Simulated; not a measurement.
# CrS2Li, PBE0: a self-consistent calculation at fixed positions

Program: an electronic-structure code (development build), plane waves with its own PAW datasets. The cell is strained, with displaced atoms. It was generated, and needn't be a real material.

## Input

Lengths are in Å, energies in eV and positions fractional. Keys for the starting density, mixing and convergence are left out.

```yaml
crystal:
  lattice:
    - [1.823767, 3.109021, -0.027026]
    - [-1.654072, 3.011047, 0.006814]
    - [-0.058946, -0.020328, 5.647871]
  atoms:
    - { symbol: Cr, position: [0.043562, 0.962999, 0.01477], spin: 3.0 }
    - { symbol: S, position: [0.356157, 0.30335, 0.217182], spin: 0.0 }
    - { symbol: S, position: [0.713003, 0.648119, 0.745343], spin: 0.0 }
    - { symbol: Li, position: [0.027229, 0.976085, 0.492142], spin: 0.0 }
kpoints:
  mp_grid: { grid: [6, 6, 3], shift: [0, 0, 0] }
magnetization:
  spin_polarized: true
scf:
  occupations: { method: fermi_dirac }
hamiltonian:
  pseudopotentials: { kind: paw }
  xc: pbe0
basis:
  ecutwfc: 420
```

## Result

- Free energy: -5391.7503 eV per cell, -1347.9376 eV per atom (its zero depends on the PAW datasets)
- Energy extrapolated to zero smearing: -5391.7503 eV per cell
- Valence electrons: 29
- k-points at the start of the run: 56
- Spin: collinear
- Total spin moment of the cell: about 3.0 μB

Electrons near each atom are the smooth valence density's integral over a sphere (radii in Å: Cr 1.40, S 1.32, Li 1.40). The spheres may overlap, only waves up to 11 Å⁻¹ are summed, and the values aren't ionic charges. The spin moments are the program's own, from other spheres that don't overlap.

| Atom | Electrons | Spin moment, μB |
|---|---|---|
| Cr 1 | 13.42 | 2.72 |
| S 2 | 5.60 | -0.06 |
| S 3 | 5.42 | -0.07 |
| Li 4 | 2.99 | 0.00 |

Long-wave Fourier components of the smooth valence density, as the integral over the cell of the density times exp(-iG·r), in electrons:

| h k l | d, Å | Re | Im |
|---|---|---|---|
| 0 0 1 | 5.647 | 10.5 | -1.09 |
| 1 0 0 | 3.095 | 8.63 | -2.38 |
| 1 1 0 | 3.056 | 8.03 | -0.19 |
| 0 1 0 | 2.950 | 8.37 | 2.01 |
| 0 0 2 | 2.824 | 6.01 | -2.60 |
| 1 0 -1 | 2.738 | 10.5 | -2.46 |
| 1 1 -1 | 2.695 | 3.23 | 1.25 |
| 1 0 1 | 2.691 | 2.29 | -2.50 |
| 1 1 1 | 2.681 | 9.99 | -1.03 |
| 0 1 1 | 2.630 | 3.09 | -0.16 |
| 0 1 -1 | 2.600 | 9.55 | 2.63 |
| 1 0 -2 | 2.108 | 9.53 | -1.49 |
| 1 1 -2 | 2.080 | 9.08 | 0.58 |
| 1 1 2 | 2.068 | 9.46 | -1.23 |

This state isn't known to be the ground state. A hybrid can settle in a wrong state on a partly filled d or f shell, so these values are doubtful.
